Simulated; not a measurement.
# PtRhCl2, PBE with spin-orbit coupling: a self-consistent calculation at fixed positions

Program: an electronic-structure code (development build), plane waves with its own PAW datasets. The cell is a known structure type with other elements put in, at an estimated volume. It was generated, and needn't be a real material.

## Input

Lengths are in Å, energies in eV and positions fractional. Keys for the starting density, mixing and convergence are left out.

```yaml
crystal:
  lattice:
    - [4.47241479, 0.0, 0.0]
    - [1.48041074, 4.22029512, 0.0]
    - [1.48041074, 1.04954129, 4.08770897]
  atoms:
    - { symbol: Pt, position: [0.5, 0.5, 0.5] }
    - { symbol: Rh, position: [0.0, 0.0, 0.0], spin: 1, spin_axis: [-0.75929, -0.33312, -0.55902] }
    - { symbol: Cl, position: [0.2913, 0.2913, 0.2913] }
    - { symbol: Cl, position: [0.7087, 0.7087, 0.7087] }
kpoints:
  mp_grid: { grid: [5, 5, 5], shift: [0.5, 0.5, 0.5] }
magnetization:
  noncollinear: true
  spin_orbit: true
scf:
  occupations: { method: methfessel_paxton, width: 0.0584 }
hamiltonian:
  pseudopotentials: { kind: paw_fr }
  xc: pbe
basis:
  ecutwfc: 420
```

## Result

- Free energy: -21117.6570 eV per cell, -5279.4143 eV per atom (its zero depends on the PAW datasets)
- Energy extrapolated to zero smearing: -21117.6568 eV per cell
- Valence electrons: 49
- k-points at the start of the run: 63
- Spin: spinor wavefunctions
- Total spin moment of the cell: about (-1.2, -0.9, -0.7) μB

Electrons near each atom are the smooth valence density's integral over a sphere (radii in Å: Pt 1.40, Rh 1.40, Cl 1.28). The spheres may overlap, only waves up to 11 Å⁻¹ are summed, and the values aren't ionic charges. The spin moments are the program's own, under a smooth weight round each atom that overlaps its neighbours', so an atom can show some of a neighbour's spin and they needn't add up to the total.

| Atom | Electrons | Spin moment (x, y, z), μB |
|---|---|---|
| Pt 1 | 17.30 | -0.03, -0.02, -0.02 |
| Rh 2 | 15.62 | -0.88, -0.62, -0.49 |
| Cl 3 | 6.45 | -0.06, -0.04, -0.03 |
| Cl 4 | 6.45 | -0.06, -0.04, -0.03 |

Long-wave Fourier components of the smooth valence density, as its integral over the cell times exp(-iG·r), in electrons:

| h k l | d, Å | Re | Im |
|---|---|---|---|
| 0 0 1 | 4.088 | -2.95 | 0.00 |
| 0 1 0 | 4.088 | -2.95 | 0.00 |
| 1 0 0 | 4.088 | -2.95 | 0.00 |
| 1 0 1 | 3.335 | 16.5 | 0.00 |
| 1 1 0 | 3.335 | 16.5 | 0.00 |
| 0 1 1 | 3.335 | 16.5 | 0.00 |
| 1 1 1 | 3.329 | 5.16 | 0.00 |
| 0 1 -1 | 2.587 | 23.9 | 0.00 |
| 1 0 -1 | 2.587 | 23.9 | 0.00 |
| 1 -1 0 | 2.587 | 23.9 | 0.00 |
| 1 1 -1 | 2.186 | -0.66 | 0.00 |
| 1 -1 1 | 2.186 | -0.66 | 0.00 |
| 1 -1 -1 | 2.186 | -0.66 | 0.00 |
| 1 1 2 | 2.181 | 17.0 | 0.00 |

This state isn't known to be the ground state.
